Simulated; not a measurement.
# Cu2S2Ni3, PBE: a self-consistent calculation at fixed positions

Program: an electronic-structure code (development build), plane waves with its own PAW datasets. The cell is a known structure type with other elements put in, at an estimated volume. It was generated, and needn't be a real material.

## Input

Lengths are in Å, energies in eV and positions fractional. Keys for the starting density, mixing and convergence are left out.

```yaml
crystal:
  lattice:
    - [4.94978025, 0.0, 0.0]
    - [2.42384386, 4.31570651, 0.0]
    - [2.42384386, 1.41864691, 4.07587452]
  atoms:
    - { symbol: Cu, position: [0.5, 0.5, 0.5], spin: 1, spin_axis: [0.48969, 0.28661, 0.82345] }
    - { symbol: S, position: [0.215, 0.215, 0.215] }
    - { symbol: S, position: [0.785, 0.785, 0.785] }
    - { symbol: Cu, position: [0.0, 0.0, 0.0], spin: 1, spin_axis: [0.48969, 0.28661, 0.82345] }
    - { symbol: Ni, position: [0.0, 0.5, 0.5], spin: 2, spin_axis: [0.48969, 0.28661, 0.82345] }
    - { symbol: Ni, position: [0.5, 0.0, 0.5], spin: 2, spin_axis: [0.48969, 0.28661, 0.82345] }
    - { symbol: Ni, position: [0.5, 0.5, 0.0], spin: 2, spin_axis: [0.48969, 0.28661, 0.82345] }
kpoints:
  mp_grid: { grid: [5, 5, 5], shift: [0.5, 0.5, 0.5] }
magnetization:
  noncollinear: true
  spin_orbit: false
scf:
  occupations: { method: fermi_dirac }
hamiltonian:
  pseudopotentials: { kind: paw }
  xc: pbe
basis:
  ecutwfc: 420
```

## Result

- Free energy: -32573.3753 eV per cell, -4653.3393 eV per atom (its zero depends on the PAW datasets)
- Energy extrapolated to zero smearing: -32573.2954 eV per cell
- Valence electrons: 104
- k-points at the start of the run: 19
- Spin: spinor wavefunctions, with every site's spin moment under 0.01 μB

Electrons near each atom are the smooth valence density's integral over a sphere (radii in Å: Cu 1.40, S 1.32, Ni 1.38). The spheres may overlap, only waves up to 11 Å⁻¹ are summed, and the values aren't ionic charges.

| Atom | Electrons |
|---|---|
| Cu 1 | 18.61 |
| S 2 | 5.97 |
| S 3 | 5.97 |
| Cu 4 | 18.60 |
| Ni 5 | 18.61 |
| Ni 6 | 18.61 |
| Ni 7 | 18.61 |

Long-wave Fourier components of the smooth valence density, as its integral over the cell times exp(-iG·r), in electrons:

| h k l | d, Å | Re | Im |
|---|---|---|---|
| 0 0 1 | 4.076 | -13.7 | 0.00 |
| 0 1 0 | 4.076 | -13.7 | 0.00 |
| 1 0 0 | 4.076 | -13.7 | 0.00 |
| 1 1 1 | 4.021 | 41.1 | 0.00 |
| 0 1 1 | 3.518 | 10.6 | 0.00 |
| 1 0 1 | 3.518 | 10.6 | 0.00 |
| 1 1 0 | 3.518 | 10.6 | 0.00 |
| 0 1 -1 | 2.500 | 17.7 | 0.00 |
| 1 0 -1 | 2.500 | 17.7 | 0.00 |
| 1 -1 0 | 2.500 | 17.7 | 0.00 |
| 1 2 1 | 2.475 | 16.3 | 0.00 |
| 1 1 2 | 2.475 | 16.3 | 0.00 |
| 2 1 1 | 2.475 | 16.3 | 0.00 |
| 1 -1 -1 | 2.131 | 33.5 | 0.00 |

This state isn't known to be the ground state.
